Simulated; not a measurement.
# TeAu2Cl6, a composed functional: a self-consistent calculation at fixed positions

Program: an electronic-structure code (development build), plane waves with its own PAW datasets. The cell is a known structure type with other elements put in, then strained and with its atoms displaced. It was generated, and needn't be a real material.

## Input

Lengths are in Å, energies in eV and positions fractional. Keys for the starting density, mixing and convergence are left out.

```yaml
crystal:
  lattice:
    - [-0.070739, 4.71937, 4.850755]
    - [4.883863, -0.095155, 4.875171]
    - [4.836974, 4.696897, -0.048267]
  atoms:
    - { symbol: Te, position: [0.014827, 0.000403, 0.98291] }
    - { symbol: Au, position: [0.226141, 0.267621, 0.248158] }
    - { symbol: Au, position: [0.749829, 0.758419, 0.751994] }
    - { symbol: Cl, position: [0.756441, 0.254494, 0.264321] }
    - { symbol: Cl, position: [0.231873, 0.783253, 0.242682] }
    - { symbol: Cl, position: [0.258906, 0.754257, 0.741804] }
    - { symbol: Cl, position: [0.751066, 0.239992, 0.759442] }
    - { symbol: Cl, position: [0.25018, 0.232645, 0.762844] }
    - { symbol: Cl, position: [0.742431, 0.732503, 0.282701] }
kpoints:
  mp_grid: { grid: [3, 3, 3], shift: [0.5, 0.5, 0.0] }
magnetization:
  spin_polarized: false
scf:
  occupations: { method: fermi_dirac }
  lower_state_search: "off"
hamiltonian:
  pseudopotentials: { kind: paw }
  xc:
    exchange: { pbe: { weight: 1.0, kappa: 0.681, mu: 0.1095 } }
    correlation: lyp
basis:
  ecutwfc: 420
```

## Result

- Free energy: -39107.4685 eV per cell, -4345.2743 eV per atom (its zero depends on the PAW datasets)
- Energy extrapolated to zero smearing: -39107.4208 eV per cell
- Valence electrons: 96
- k-points at the start of the run: 14
- Spin: not polarised

Electrons near each atom are the smooth valence density's integral over a sphere (radii in Å: Te 1.40, Au 1.40, Cl 1.28). The spheres may overlap, only waves up to 11 Å⁻¹ are summed, and the values aren't ionic charges.

| Atom | Electrons |
|---|---|
| Te 1 | 14.27 |
| Au 2 | 17.42 |
| Au 3 | 17.42 |
| Cl 4 | 6.09 |
| Cl 5 | 6.26 |
| Cl 6 | 6.16 |
| Cl 7 | 6.22 |
| Cl 8 | 6.23 |
| Cl 9 | 6.08 |

Long-wave Fourier components of the smooth valence density, as its integral over the cell times exp(-iG·r), in electrons:

| h k l | d, Å | Re | Im |
|---|---|---|---|
| 0 1 0 | 5.659 | 13.8 | -0.05 |
| 1 0 0 | 5.620 | 15.8 | -0.86 |
| 0 0 1 | 5.585 | 12.5 | 1.38 |
| 1 1 1 | 5.511 | 10.6 | 0.24 |
| 0 1 1 | 4.895 | -8.05 | 3.16 |
| 1 1 0 | 4.887 | -8.01 | -3.45 |
| 1 0 1 | 4.754 | -7.87 | -4.60 |
| 1 0 -1 | 3.467 | 27.9 | -0.72 |
| 1 -1 0 | 3.453 | 27.7 | 1.59 |
| 1 2 1 | 3.449 | 27.9 | -2.82 |
| 0 1 -1 | 3.434 | 28.2 | -4.83 |
| 2 1 1 | 3.382 | 27.3 | -0.53 |
| 1 1 2 | 3.369 | 27.4 | 0.98 |
| 0 2 1 | 2.963 | 12.5 | 0.52 |

This state isn't known to be the ground state.
